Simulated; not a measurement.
# H4La2Ni5, PBE: a self-consistent calculation at fixed positions

Program: an electronic-structure code (development build), plane waves with its own PAW datasets. The cell is a known structure type with other elements put in, then strained and with its atoms displaced. It was generated, and needn't be a real material.

## Input

Lengths are in Å, energies in eV and positions fractional. Keys for the starting density, mixing and convergence are left out.

```yaml
crystal:
  lattice:
    - [0.038011, 5.233357, 0.002137]
    - [4.845659, -2.58062, 0.035246]
    - [0.951346, 2.621596, -5.532154]
  atoms:
    - { symbol: H, position: [0.374521, 0.618352, 0.850975] }
    - { symbol: H, position: [0.598407, 0.381002, 0.214758] }
    - { symbol: La, position: [0.100646, 0.791895, 0.653383] }
    - { symbol: La, position: [0.874353, 0.215311, 0.348437] }
    - { symbol: Ni, position: [0.436487, 0.264445, 0.87696] }
    - { symbol: Ni, position: [0.099393, 0.780249, 0.106236] }
    - { symbol: Ni, position: [0.508887, 0.668572, 0.137209] }
    - { symbol: Ni, position: [0.954216, 0.297807, 0.859186] }
    - { symbol: Ni, position: [0.499108, 0.49689, 0.478911] }
    - { symbol: H, position: [0.453285, 0.048863, 0.155005] }
    - { symbol: H, position: [0.537265, 0.952682, 0.871047] }
kpoints:
  mp_grid: { grid: [4, 4, 3], shift: [0.0, 0.0, 0.5] }
magnetization:
  spin_polarized: false
scf:
  occupations: { method: fermi_dirac }
  lower_state_search: "off"
hamiltonian:
  pseudopotentials: { kind: paw }
  xc: pbe
basis:
  ecutwfc: 420
```

## Result

- Free energy: -41761.6291 eV per cell, -3796.5117 eV per atom (its zero depends on the PAW datasets)
- Energy extrapolated to zero smearing: -41761.5330 eV per cell
- Valence electrons: 116
- k-points at the start of the run: 26
- Spin: not polarised

Electrons near each atom are the smooth valence density's integral over a sphere (radii in Å: H 0.66, La 1.40, Ni 1.38). The spheres may overlap, only waves up to 11 Å⁻¹ are summed, and the values aren't ionic charges.

| Atom | Electrons |
|---|---|
| H 1 | 0.54 |
| H 2 | 0.62 |
| La 3 | 8.32 |
| La 4 | 8.28 |
| Ni 5 | 17.56 |
| Ni 6 | 17.61 |
| Ni 7 | 17.58 |
| Ni 8 | 17.55 |
| Ni 9 | 17.67 |
| H 10 | 0.56 |
| H 11 | 0.57 |

Long-wave Fourier components of the smooth valence density, as its integral over the cell times exp(-iG·r), in electrons:

| h k l | d, Å | Re | Im |
|---|---|---|---|
| 0 0 1 | 5.540 | 22.3 | -0.84 |
| 0 1 0 | 4.803 | -23.3 | -1.99 |
| 1 0 1 | 4.387 | 10.8 | -0.32 |
| 1 -1 0 | 4.341 | 9.12 | -2.69 |
| 1 0 0 | 4.157 | -11.0 | -9.32 |
| 1 -1 1 | 4.114 | -5.00 | -8.40 |
| 0 1 1 | 3.953 | 38.1 | 2.63 |
| 0 1 -1 | 3.373 | -22.7 | -0.68 |
| 1 0 2 | 2.999 | -22.6 | -4.45 |
| 1 -1 -1 | 2.985 | -16.8 | 1.69 |
| 1 0 -1 | 2.785 | 7.56 | -14.2 |
| 1 -1 2 | 2.771 | 6.19 | -6.26 |
| 0 0 2 | 2.770 | 7.86 | 4.11 |
| 1 1 1 | 2.757 | -13.1 | -15.5 |

This state isn't known to be the ground state.
